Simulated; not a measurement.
# Mo2S2, PBE0: a self-consistent calculation at fixed positions

Program: an electronic-structure code (development build), plane waves with its own PAW datasets. The cell is a known structure type with other elements put in, at an estimated volume. It was generated, and needn't be a real material.

## Input

Lengths are in Å, energies in eV and positions fractional. Keys for the starting density, mixing and convergence are left out.

```yaml
crystal:
  lattice:
    - [3.75718252, 0.0, 0.0]
    - [-1.87859126, 3.25381641, 0.0]
    - [0.0, 0.0, 6.0143728]
  atoms:
    - { symbol: Mo, position: [0.3333, 0.6667, 0.0] }
    - { symbol: Mo, position: [0.6666, 0.3333, 0.5] }
    - { symbol: S, position: [0.3333, 0.6667, 0.3821] }
    - { symbol: S, position: [0.6666, 0.3333, 0.8821] }
kpoints:
  mp_grid: { grid: [4, 4, 2], shift: [0, 0, 0] }
magnetization:
  spin_polarized: false
scf:
  occupations: { method: fermi_dirac, width: 0.0653 }
hamiltonian:
  pseudopotentials: { kind: paw }
  xc: pbe0
basis:
  ecutwfc: 420
```

## Result

The hybrid ran on the mesh above. Its free energy and density were then corrected to a 6×6×3 mesh, by adding the change that a PBE run showed between the two meshes.

- Free energy: -11719.5518 eV per cell, -2929.8879 eV per atom (its zero depends on the PAW datasets)
- Valence electrons: 40
- k-points at the start of the run: 14
- Spin: not polarised

Electrons near each atom are the smooth valence density's integral over a sphere (radii in Å: Mo 1.40, S 1.32). The spheres may overlap, only waves up to 11 Å⁻¹ are summed, and the values aren't ionic charges.

| Atom | Electrons |
|---|---|
| Mo 1 | 12.97 |
| Mo 2 | 12.97 |
| S 3 | 5.98 |
| S 4 | 5.98 |

Long-wave Fourier components of the smooth valence density, as its integral over the cell times exp(-iG·r), in electrons:

| h k l | d, Å | Re | Im |
|---|---|---|---|
| 0 1 0 | 3.254 | -11.3 | 0.00 |
| 1 0 0 | 3.254 | -11.3 | 0.00 |
| 1 -1 0 | 3.254 | -11.3 | 0.00 |
| 0 0 2 | 3.007 | 16.0 | 5.19 |
| 0 1 1 | 2.862 | 2.83 | 9.62 |
| 0 1 -1 | 2.862 | -2.83 | 9.62 |
| 1 0 1 | 2.862 | -2.83 | -9.62 |
| 1 0 -1 | 2.862 | 2.83 | -9.62 |
| 1 -1 1 | 2.862 | 2.83 | 9.62 |
| 1 -1 -1 | 2.862 | -2.83 | 9.62 |
| 0 1 2 | 2.208 | -5.36 | -1.17 |
| 0 1 -2 | 2.208 | -5.36 | 1.17 |
| 1 0 2 | 2.208 | -5.36 | -1.18 |
| 1 0 -2 | 2.208 | -5.36 | 1.17 |

This state isn't known to be the ground state.
